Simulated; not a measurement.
# TmF3Rb, r2SCAN +U with spin-orbit coupling: a self-consistent calculation at fixed positions

Program: an electronic-structure code (development build), plane waves with its own PAW datasets. The cell is a known structure type with other elements put in, at an estimated volume. It was generated, and needn't be a real material.

## Input

Lengths are in Å, energies in eV and positions fractional. Keys for the starting density, mixing and convergence are left out.

```yaml
crystal:
  lattice:
    - [4.75803937, 0.0, 0.0]
    - [0.0, 4.75803937, 0.0]
    - [0.0, 0.0, 4.75803937]
  atoms:
    - { symbol: Tm, position: [0.0, 0.0, 0.0] }
    - { symbol: F, position: [0.5, 0.0, 0.0] }
    - { symbol: F, position: [0.0, 0.5, 0.0] }
    - { symbol: F, position: [0.0, 0.0, 0.5] }
    - { symbol: Rb, position: [0.5, 0.5, 0.5] }
kpoints:
  mp_grid: { grid: [4, 4, 4], shift: [0.5, 0.5, 0.5] }
magnetization:
  noncollinear: true
  spin_orbit: true
scf:
  occupations: { method: fermi_dirac }
hamiltonian:
  pseudopotentials: { kind: paw_fr }
  xc: r2scan
  hubbard:
    projectors: all-electron-ortho-atomic
    sites: [{ species: Tm, l: f, u_eff: 6.52 }]
basis:
  ecutwfc: 500
```

## Result

- Free energy: -18609.6136 eV per cell, -3721.9227 eV per atom (its zero depends on the PAW datasets)
- Energy extrapolated to zero smearing: -18609.5469 eV per cell
- Valence electrons: 53
- k-points at the start of the run: 32 (the crystal's symmetry wasn't imposed)
- Spin: spinor wavefunctions, with every site's spin moment under 0.01 μB

Electrons near each atom are the smooth valence density's integral over a sphere (radii in Å: Tm 1.40, F 0.96, Rb 1.40). The spheres may overlap, only waves up to 11 Å⁻¹ are summed, and the values aren't ionic charges.

| Atom | Electrons |
|---|---|
| Tm 1 | 20.82 |
| F 2 | 6.71 |
| F 3 | 6.71 |
| F 4 | 6.71 |
| Rb 5 | 7.39 |

Eigenvalues of the Hubbard occupation matrices (spin and orbital together):

- Tm 1 4f: 0.38 0.38 1.00 1.00 1.00 1.00 1.00 1.00 1.00 1.00 1.00 1.00 1.00 1.00

Long-wave Fourier components of the smooth valence density, as its integral over the cell times exp(-iG·r), in electrons:

| h k l | d, Å | Re | Im |
|---|---|---|---|
| 0 0 1 | 4.758 | 19.4 | 0.00 |
| 0 1 0 | 4.758 | 19.4 | 0.00 |
| 1 0 0 | 4.758 | 19.4 | 0.00 |
| 0 1 1 | 3.364 | 15.7 | 0.00 |
| 0 1 -1 | 3.364 | 15.7 | 0.00 |
| 1 0 1 | 3.364 | 15.7 | 0.00 |
| 1 0 -1 | 3.364 | 15.7 | 0.00 |
| 1 1 0 | 3.364 | 15.7 | 0.00 |
| 1 -1 0 | 3.364 | 15.7 | 0.00 |
| 1 1 1 | 2.747 | -4.41 | 0.00 |
| 1 1 -1 | 2.747 | -4.41 | 0.00 |
| 1 -1 1 | 2.747 | -4.41 | 0.00 |
| 1 -1 -1 | 2.747 | -4.41 | 0.00 |
| 0 0 2 | 2.379 | 30.8 | 0.00 |

A later search on this cell and these settings reached a state 360 meV per atom lower, so the state above isn't the ground state. An open f shell has many self-consistent states, and a run often ends in a higher one.
